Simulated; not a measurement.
# Cr2O2CaP2, r2SCAN +U: a self-consistent calculation at fixed positions

Program: an electronic-structure code (development build), plane waves with its own PAW datasets. The cell is a known structure type with other elements put in, at an estimated volume. It was generated, and needn't be a real material.

## Input

Lengths are in Å, energies in eV and positions fractional. Keys for the starting density, mixing and convergence are left out.

```yaml
crystal:
  lattice:
    - [2.57895127, 4.46687306, 0.0]
    - [-2.57895127, 4.46687306, 0.0]
    - [0.0, 0.0, 7.63728122]
  atoms:
    - { symbol: Cr, position: [0.6667, 0.6666, 0.7] }
    - { symbol: Cr, position: [0.3333, 0.3334, 0.3] }
    - { symbol: O, position: [0.6667, 0.6666, 0.45] }
    - { symbol: O, position: [0.3333, 0.3334, 0.55] }
    - { symbol: Ca, position: [0.0, 0.0, 0.0] }
    - { symbol: P, position: [0.6667, 0.6666, 0.25] }
    - { symbol: P, position: [0.3333, 0.3334, 0.75] }
kpoints:
  mp_grid: { grid: [4, 4, 3], shift: [0.0, 0.0, 0.0] }
magnetization:
  spin_polarized: true
scf:
  occupations: { method: fermi_dirac }
hamiltonian:
  pseudopotentials: { kind: paw }
  xc: r2scan
  hubbard:
    projectors: all-electron-ortho-atomic
    sites: [{ species: Cr, l: d, u: 5.29, j: 0.9 }]
basis:
  ecutwfc: 500
```

## Result

- Free energy: -11238.3873 eV per cell, -1605.4839 eV per atom (its zero depends on the PAW datasets)
- Energy extrapolated to zero smearing: -11238.3499 eV per cell
- Valence electrons: 60
- k-points at the start of the run: 17
- Spin: collinear
- Total spin moment of the cell: about 8.1 μB

Electrons near each atom are the smooth valence density's integral over a sphere (radii in Å: Cr 1.40, O 0.95, Ca 1.40, P 1.39). The spheres may overlap, only waves up to 11 Å⁻¹ are summed, and the values aren't ionic charges. The spin moments are the program's own, from other spheres that don't overlap.

| Atom | Electrons | Spin moment, μB |
|---|---|---|
| Cr 1 | 13.07 | 3.29 |
| Cr 2 | 13.07 | 3.29 |
| O 3 | 5.91 | -0.18 |
| O 4 | 5.91 | -0.18 |
| Ca 5 | 8.20 | -0.01 |
| P 6 | 5.52 | -0.07 |
| P 7 | 5.52 | -0.07 |

Long-wave Fourier components of the smooth valence density, as its integral over the cell times exp(-iG·r), in electrons:

| h k l | d, Å | Re | Im |
|---|---|---|---|
| 0 0 1 | 7.637 | -10.2 | 0.00 |
| 0 1 0 | 4.467 | -12.8 | 0.00 |
| 1 0 0 | 4.467 | -12.7 | 0.00 |
| 1 1 0 | 4.467 | -12.7 | 0.00 |
| 0 1 1 | 3.856 | 4.08 | 0.00 |
| 0 1 -1 | 3.856 | 25.2 | 0.00 |
| 1 0 1 | 3.856 | 4.07 | 0.00 |
| 1 0 -1 | 3.856 | 25.2 | 0.00 |
| 1 1 1 | 3.856 | 25.2 | 0.00 |
| 1 1 -1 | 3.856 | 4.07 | 0.00 |
| 0 0 2 | 3.819 | -7.91 | 0.00 |
| 0 1 2 | 2.903 | 16.0 | 0.00 |
| 0 1 -2 | 2.903 | 5.89 | 0.00 |
| 1 0 2 | 2.903 | 16.0 | 0.00 |

This state isn't known to be the ground state.
